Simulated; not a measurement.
# Al3Sb3NdH2, PBE: a self-consistent calculation at fixed positions

Program: an electronic-structure code (development build), plane waves with its own PAW datasets. The cell is a stack of two films. It was generated, and needn't be a real material.

## Input

Lengths are in Å, energies in eV and positions fractional. Keys for the starting density, mixing and convergence are left out.

```yaml
crystal:
  lattice:
    - [4.017161, 0.000905, -0.039917]
    - [2.009364, 3.417761, -0.057634]
    - [-0.15296, -0.166702, 15.366885]
  atoms:
    - { symbol: Al, position: [0.425558, 0.455836, 0.093873] }
    - { symbol: Al, position: [0.756749, 0.769255, 0.347544] }
    - { symbol: Al, position: [0.10784, 0.109785, 0.599077] }
    - { symbol: Sb, position: [0.763665, 0.770487, 0.158158] }
    - { symbol: Sb, position: [0.096788, 0.101998, 0.409851] }
    - { symbol: Sb, position: [0.435156, 0.442748, 0.661421] }
    - { symbol: Nd, position: [0.595461, 0.746472, 0.808671] }
    - { symbol: H, position: [0.932936, 0.092876, 0.855274] }
    - { symbol: H, position: [0.579977, 0.765444, 0.948883] }
kpoints:
  mp_grid: { grid: [5, 5, 2], shift: [0.0, 0.0, 0.5] }
magnetization:
  spin_polarized: false
scf:
  occupations: { method: fermi_dirac }
  lower_state_search: "off"
hamiltonian:
  pseudopotentials: { kind: paw }
  xc: pbe
basis:
  ecutwfc: 420
```

## Result

- Free energy: -28425.0138 eV per cell, -3158.3349 eV per atom (its zero depends on the PAW datasets)
- Energy extrapolated to zero smearing: -28424.6544 eV per cell
- Valence electrons: 70
- k-points at the start of the run: 25
- Spin: not polarised

Electrons near each atom are the smooth valence density's integral over a sphere (radii in Å: Al 1.40, Sb 1.40, Nd 1.40, H 0.66). The spheres may overlap, only waves up to 11 Å⁻¹ are summed, and the values aren't ionic charges.

| Atom | Electrons |
|---|---|
| Al 1 | 2.17 |
| Al 2 | 2.29 |
| Al 3 | 2.29 |
| Sb 4 | 13.40 |
| Sb 5 | 13.43 |
| Sb 6 | 13.57 |
| Nd 7 | 11.59 |
| H 8 | 0.63 |
| H 9 | 0.60 |

Long-wave Fourier components of the smooth valence density, as its integral over the cell times exp(-iG·r), in electrons:

| h k l | d, Å | Re | Im |
|---|---|---|---|
| 0 0 1 | 15.362 | -7.23 | 3.75 |
| 0 0 2 | 7.681 | -13.3 | -4.78 |
| 0 0 3 | 5.121 | -6.08 | -16.9 |
| 0 0 4 | 3.841 | -22.6 | 14.7 |
| 1 1 0 | 3.463 | -3.21 | -7.90 |
| 1 0 0 | 3.462 | -6.48 | 5.36 |
| 0 1 0 | 3.417 | 0.56 | 8.45 |
| 1 1 -1 | 3.399 | -10.3 | -6.27 |
| 1 0 -1 | 3.382 | -9.85 | 31.4 |
| 1 0 1 | 3.373 | -0.21 | -3.48 |
| 1 1 1 | 3.358 | -14.1 | 12.7 |
| 0 1 -1 | 3.351 | -3.46 | 26.9 |
| 0 1 1 | 3.320 | 0.16 | 3.05 |
| 1 1 -2 | 3.191 | -15.4 | -5.44 |

This state isn't known to be the ground state.
